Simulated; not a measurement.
# Pb2O2Os, PBE: a self-consistent calculation at fixed positions

Program: an electronic-structure code (development build), plane waves with its own PAW datasets. The cell is a known structure type with other elements put in, then strained and with its atoms displaced. It was generated, and needn't be a real material.

## Input

Lengths are in Å, energies in eV and positions fractional. Keys for the starting density, mixing and convergence are left out.

```yaml
crystal:
  lattice:
    - [-0.071763, 3.808907, -0.127277]
    - [3.784469, -0.071763, 0.151763]
    - [1.604062, 2.080157, -6.292646]
  atoms:
    - { symbol: Pb, position: [0.177521, 0.181919, 0.676294] }
    - { symbol: Pb, position: [0.838704, 0.834863, 0.320883] }
    - { symbol: O, position: [0.715195, 0.213583, 0.496065] }
    - { symbol: O, position: [0.175217, 0.719579, 0.527266] }
    - { symbol: Os, position: [0.562927, 0.438029, 0.97331] }
kpoints:
  mp_grid: { grid: [5, 5, 3], shift: [0.5, 0.0, 0.5] }
magnetization:
  spin_polarized: false
scf:
  occupations: { method: fermi_dirac }
  lower_state_search: "off"
hamiltonian:
  pseudopotentials: { kind: paw }
  xc: pbe
basis:
  ecutwfc: 420
```

## Result

- Free energy: -36323.8616 eV per cell, -7264.7723 eV per atom (its zero depends on the PAW datasets)
- Energy extrapolated to zero smearing: -36323.7799 eV per cell
- Valence electrons: 56
- k-points at the start of the run: 38
- Spin: not polarised

Electrons near each atom are the smooth valence density's integral over a sphere (radii in Å: Pb 1.40, O 0.95, Os 1.40). The spheres may overlap, only waves up to 11 Å⁻¹ are summed, and the values aren't ionic charges.

| Atom | Electrons |
|---|---|
| Pb 1 | 12.28 |
| Pb 2 | 12.13 |
| O 3 | 5.80 |
| O 4 | 5.73 |
| Os 5 | 14.31 |

Long-wave Fourier components of the smooth valence density, as its integral over the cell times exp(-iG·r), in electrons:

| h k l | d, Å | Re | Im |
|---|---|---|---|
| 0 0 1 | 6.280 | -7.69 | 3.06 |
| 1 0 1 | 3.705 | -0.55 | 1.95 |
| 0 1 0 | 3.695 | -1.55 | -4.54 |
| 1 0 0 | 3.574 | -0.09 | 4.12 |
| 0 1 1 | 3.539 | 0.35 | -6.21 |
| 0 0 2 | 3.140 | 8.10 | 1.64 |
| 0 1 -1 | 2.919 | -22.4 | -0.89 |
| 1 0 2 | 2.909 | -23.6 | 0.81 |
| 1 0 -1 | 2.728 | -22.0 | 4.34 |
| 1 -1 0 | 2.724 | 10.9 | -6.92 |
| 0 1 2 | 2.700 | -17.2 | -4.81 |
| 1 1 1 | 2.634 | 13.2 | -3.68 |
| 1 -1 1 | 2.599 | 8.52 | -4.06 |
| 1 1 0 | 2.437 | 7.16 | 4.64 |

This state isn't known to be the ground state.
